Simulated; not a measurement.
# Tb2O7ZrLi2Os, PBE: a self-consistent calculation at fixed positions

Program: an electronic-structure code (development build), plane waves with its own PAW datasets. The cell is a crystal's, with a point defect. It was generated, and needn't be a real material.

## Input

Lengths are in Å, energies in eV and positions fractional. Keys for the starting density, mixing and convergence are left out.

```yaml
crystal:
  lattice:
    - [-0.026757, 4.131682, -0.030502]
    - [4.142975, -0.026757, -0.001336]
    - [2.061188, 2.122734, -9.44612]
  atoms:
    - { symbol: Tb, position: [0.408705, 0.394658, 0.223281] }
    - { symbol: Tb, position: [0.596626, 0.615602, 0.784367] }
    - { symbol: O, position: [0.314112, 0.285605, 0.43326] }
    - { symbol: O, position: [0.685921, 0.714494, 0.562189] }
    - { symbol: O, position: [0.612917, 0.095514, 0.796732] }
    - { symbol: O, position: [0.086557, 0.625707, 0.808043] }
    - { symbol: O, position: [0.430093, 0.9228, 0.192854] }
    - { symbol: O, position: [0.891097, 0.385907, 0.202895] }
    - { symbol: Zr, position: [0.007789, 0.971057, 0.008369] }
    - { symbol: O, position: [0.517088, 0.464404, 0.010909] }
    - { symbol: Li, position: [0.80017, 0.238824, 0.495531] }
    - { symbol: Li, position: [0.24148, 0.733628, 0.489554] }
    - { symbol: Os, position: [0.228891, 0.110346, 0.667654] }
kpoints:
  mp_grid: { grid: [5, 5, 2], shift: [0.0, 0.0, 0.5] }
magnetization:
  spin_polarized: false
scf:
  occupations: { method: fermi_dirac }
  lower_state_search: "off"
hamiltonian:
  pseudopotentials: { kind: paw }
  xc: pbe
basis:
  ecutwfc: 420
```

## Result

- Free energy: -39828.8861 eV per cell, -3063.7605 eV per atom (its zero depends on the PAW datasets)
- Energy extrapolated to zero smearing: -39828.2553 eV per cell
- Valence electrons: 114
- k-points at the start of the run: 25
- Spin: not polarised

Electrons near each atom are the smooth valence density's integral over a sphere (radii in Å: Tb 1.40, O 0.95, Zr 1.40, Li 1.40, Os 1.40). The spheres may overlap, only waves up to 11 Å⁻¹ are summed, and the values aren't ionic charges.

| Atom | Electrons |
|---|---|
| Tb 1 | 17.92 |
| Tb 2 | 17.80 |
| O 3 | 5.69 |
| O 4 | 5.58 |
| O 5 | 5.69 |
| O 6 | 5.70 |
| O 7 | 5.66 |
| O 8 | 5.68 |
| Zr 9 | 9.50 |
| O 10 | 5.67 |
| Li 11 | 3.11 |
| Li 12 | 3.11 |
| Os 13 | 14.63 |

Long-wave Fourier components of the smooth valence density, as its integral over the cell times exp(-iG·r), in electrons:

| h k l | d, Å | Re | Im |
|---|---|---|---|
| 0 0 1 | 9.429 | 7.27 | 11.4 |
| 0 0 2 | 4.715 | -25.6 | -10.4 |
| 1 0 1 | 4.048 | -8.76 | 9.04 |
| 0 1 1 | 4.047 | -20.3 | 13.1 |
| 0 1 0 | 4.046 | -11.4 | -6.56 |
| 1 0 0 | 4.023 | -22.9 | -9.05 |
| 1 0 2 | 3.476 | 12.0 | 3.16 |
| 0 1 2 | 3.460 | 7.45 | -4.37 |
| 0 1 -1 | 3.458 | 12.2 | -3.53 |
| 1 0 -1 | 3.429 | 8.22 | 3.41 |
| 0 0 3 | 3.143 | -15.5 | -1.72 |
| 1 -1 0 | 2.944 | 26.8 | -7.84 |
| 1 1 1 | 2.906 | 29.1 | 0.17 |
| 1 -1 1 | 2.818 | 3.54 | 4.48 |

This state isn't known to be the ground state.
